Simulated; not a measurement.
# BaNiNd2O5, revPBE: a self-consistent calculation at fixed positions

Program: an electronic-structure code (development build), plane waves with its own PAW datasets. The cell is a known structure type with other elements put in, at an estimated volume. It was generated, and needn't be a real material.

## Input

Lengths are in Å, energies in eV and positions fractional. Keys for the starting density, mixing and convergence are left out.

```yaml
crystal:
  lattice:
    - [0.0, 5.774512, 0.0]
    - [3.771375, 0.0, 0.0]
    - [1.885688, 2.887256, -5.673556]
  atoms:
    - { symbol: Ba, position: [0.0, 0.0, 0.0] }
    - { symbol: Ni, position: [0.5, 0.5, 0.0] }
    - { symbol: Nd, position: [0.7029, 0.2029, 0.5942] }
    - { symbol: Nd, position: [0.2971, 0.7971, 0.4058] }
    - { symbol: O, position: [0.112, 0.352, 0.296] }
    - { symbol: O, position: [0.592, 0.352, 0.296] }
    - { symbol: O, position: [0.888, 0.648, 0.704] }
    - { symbol: O, position: [0.408, 0.648, 0.704] }
    - { symbol: O, position: [0.5, 0.0, 0.0] }
kpoints:
  mp_grid: { grid: [4, 5, 3], shift: [0.5, 0.0, 0.5] }
magnetization:
  spin_polarized: false
scf:
  occupations: { method: fermi_dirac }
  lower_state_search: "off"
hamiltonian:
  pseudopotentials: { kind: paw }
  xc: revpbe
basis:
  ecutwfc: 420
```

## Result

- Free energy: -29326.6276 eV per cell, -3258.5142 eV per atom (its zero depends on the PAW datasets)
- Energy extrapolated to zero smearing: -29326.1110 eV per cell
- Valence electrons: 86
- k-points at the start of the run: 30
- Spin: not polarised

Electrons near each atom are the smooth valence density's integral over a sphere (radii in Å: Ba 1.40, Ni 1.38, Nd 1.40, O 0.95). The spheres may overlap, only waves up to 11 Å⁻¹ are summed, and the values aren't ionic charges.

| Atom | Electrons |
|---|---|
| Ba 1 | 7.38 |
| Ni 2 | 18.15 |
| Nd 3 | 11.77 |
| Nd 4 | 11.77 |
| O 5 | 5.67 |
| O 6 | 5.67 |
| O 7 | 5.67 |
| O 8 | 5.67 |
| O 9 | 5.78 |

Long-wave Fourier components of the smooth valence density, as its integral over the cell times exp(-iG·r), in electrons:

| h k l | d, Å | Re | Im |
|---|---|---|---|
| 0 0 1 | 5.674 | 4.54 | 0.00 |
| 1 0 0 | 5.146 | -22.0 | 0.00 |
| 1 0 1 | 5.146 | -22.0 | 0.00 |
| 0 1 1 | 3.579 | -12.4 | 0.00 |
| 0 1 0 | 3.579 | -12.4 | 0.00 |
| 1 0 2 | 3.164 | -2.76 | 0.00 |
| 1 0 -1 | 3.164 | -2.76 | 0.00 |
| 1 1 1 | 3.158 | 0.04 | 0.00 |
| 1 -1 0 | 3.158 | 0.04 | 0.00 |
| 2 0 1 | 2.887 | 15.8 | 0.00 |
| 0 0 2 | 2.837 | 10.7 | 0.00 |
| 1 1 0 | 2.759 | 21.2 | 0.00 |
| 1 1 2 | 2.759 | 21.2 | 0.00 |
| 1 -1 -1 | 2.759 | 21.2 | 0.00 |

This state isn't known to be the ground state.
